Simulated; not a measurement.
# Sc6S5Ni4, r2SCAN: a self-consistent calculation at fixed positions

Program: an electronic-structure code (development build), plane waves with its own PAW datasets. The cell is a crystal's, with a point defect. It was generated, and needn't be a real material.

## Input

Lengths are in Å, energies in eV and positions fractional. Keys for the starting density, mixing and convergence are left out.

```yaml
crystal:
  lattice:
    - [4.09418, -0.013158, -0.036439]
    - [2.0631, -5.112779, -0.012509]
    - [0.120001, 0.015456, -13.573138]
  atoms:
    - { symbol: Sc, position: [0.354957, 0.259902, 0.745838] }
    - { symbol: Sc, position: [0.655019, 0.726731, 0.249826] }
    - { symbol: S, position: [0.36694, 0.226676, 0.964292] }
    - { symbol: S, position: [0.623046, 0.768733, 0.046302] }
    - { symbol: S, position: [0.371058, 0.245692, 0.53148] }
    - { symbol: Sc, position: [0.104909, 0.840412, 0.886487] }
    - { symbol: Sc, position: [0.90452, 0.172941, 0.393925] }
    - { symbol: Sc, position: [0.955271, 0.137959, 0.114463] }
    - { symbol: Sc, position: [0.074694, 0.831696, 0.614901] }
    - { symbol: Ni, position: [0.199829, 0.599121, 0.411095] }
    - { symbol: Ni, position: [0.782344, 0.418189, 0.906356] }
    - { symbol: Ni, position: [0.787997, 0.419974, 0.594011] }
    - { symbol: Ni, position: [0.214658, 0.598923, 0.090244] }
    - { symbol: S, position: [0.673353, 0.692648, 0.752112] }
    - { symbol: S, position: [0.34143, 0.329634, 0.250422] }
kpoints:
  mp_grid: { grid: [5, 4, 2], shift: [0.5, 0.0, 0.5] }
magnetization:
  spin_polarized: false
scf:
  occupations: { method: fermi_dirac }
  lower_state_search: "off"
hamiltonian:
  pseudopotentials: { kind: paw }
  xc: r2scan
total_charge: 1
basis:
  ecutwfc: 500
```

## Result

- Free energy: -40776.7096 eV per cell, -2718.4473 eV per atom (its zero depends on the PAW datasets)
- Energy extrapolated to zero smearing: -40776.5378 eV per cell
- Valence electrons: 167
- k-points at the start of the run: 20
- Spin: not polarised

Electrons near each atom are the smooth valence density's integral over a sphere (radii in Å: Sc 1.40, S 1.32, Ni 1.38). The spheres may overlap, only waves up to 11 Å⁻¹ are summed, and the values aren't ionic charges.

| Atom | Electrons |
|---|---|
| Sc 1 | 9.30 |
| Sc 2 | 9.28 |
| S 3 | 5.38 |
| S 4 | 5.44 |
| S 5 | 5.37 |
| Sc 6 | 9.31 |
| Sc 7 | 9.26 |
| Sc 8 | 9.33 |
| Sc 9 | 9.27 |
| Ni 10 | 17.34 |
| Ni 11 | 17.54 |
| Ni 12 | 17.52 |
| Ni 13 | 17.69 |
| S 14 | 5.33 |
| S 15 | 5.31 |

Long-wave Fourier components of the smooth valence density, as its integral over the cell times exp(-iG·r), in electrons:

| h k l | d, Å | Re | Im |
|---|---|---|---|
| 0 0 1 | 13.572 | 4.90 | 1.95 |
| 0 0 2 | 6.786 | 17.9 | -3.19 |
| 0 1 0 | 5.106 | -40.2 | -0.44 |
| 0 1 -1 | 4.783 | -10.0 | 5.72 |
| 0 1 1 | 4.775 | 15.0 | 4.35 |
| 0 0 3 | 4.524 | 1.65 | 0.63 |
| 0 1 -2 | 4.085 | -15.6 | -1.41 |
| 0 1 2 | 4.075 | -9.76 | -3.41 |
| 1 1 0 | 3.808 | 21.5 | 0.83 |
| 1 0 0 | 3.791 | 20.8 | -3.60 |
| 1 1 1 | 3.682 | 15.2 | -5.91 |
| 1 0 1 | 3.668 | -18.7 | -1.58 |
| 1 1 -1 | 3.652 | -17.1 | -3.06 |
| 1 0 -1 | 3.635 | 11.3 | 0.78 |

This state isn't known to be the ground state.
